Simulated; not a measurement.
# P, PBE: a self-consistent calculation at fixed positions

Program: an electronic-structure code (development build), plane waves with its own PAW datasets. The system is an isolated atom, molecule or cluster in a periodic box.

## Input

Lengths are in Å, energies in eV and positions fractional. Keys for the starting density, mixing and convergence are left out.

```yaml
crystal:
  lattice:
    - [5.596596, 0.0, 0.0]
    - [0.0, 6.681822, 0.0]
    - [0.0, 0.0, 5.741695]
  atoms:
    - { symbol: P, position: [0.890298, 0.051459, 0.842196] }
kpoints:
  mp_grid: { grid: [1, 1, 1], shift: [0.0, 0.0, 0.0] }
magnetization:
  spin_polarized: false
scf:
  occupations: { method: fermi_dirac }
  lower_state_search: "off"
hamiltonian:
  pseudopotentials: { kind: paw }
  xc: pbe
basis:
  ecutwfc: 420
```

## Result

- Free energy: -750.5676 eV per cell, -750.5676 eV per atom (its zero depends on the PAW datasets)
- Energy extrapolated to zero smearing: -750.3605 eV per cell
- Valence electrons: 5
- k-points at the start of the run: 1
- Spin: not polarised

Electrons near each atom are the smooth valence density's integral over a sphere (radii in Å: P 1.39). The spheres may overlap, only waves up to 11 Å⁻¹ are summed, and the values aren't ionic charges.

| Atom | Electrons |
|---|---|
| P 1 | 3.71 |

Long-wave Fourier components of the smooth valence density, as its integral over the cell times exp(-iG·r), in electrons:

| h k l | d, Å | Re | Im |
|---|---|---|---|
| 0 1 0 | 6.682 | 3.74 | -1.25 |
| 0 0 1 | 5.742 | 2.02 | 3.08 |
| 1 0 0 | 5.597 | 2.81 | 2.31 |
| 0 1 1 | 4.355 | 2.30 | 1.82 |
| 0 1 -1 | 4.355 | 0.74 | -2.84 |
| 1 1 0 | 4.290 | 2.71 | 1.04 |
| 1 -1 0 | 4.290 | 1.53 | 2.46 |
| 1 0 1 | 4.008 | -0.30 | 2.69 |
| 1 0 -1 | 4.008 | 2.59 | -0.81 |
| 1 1 1 | 3.437 | 0.46 | 2.12 |
| 1 1 -1 | 3.437 | 1.76 | -1.27 |
| 1 -1 1 | 3.437 | -0.91 | 1.96 |
| 1 -1 -1 | 3.437 | 2.16 | 0.05 |
| 0 2 0 | 3.341 | 1.58 | -1.19 |

This state isn't known to be the ground state.
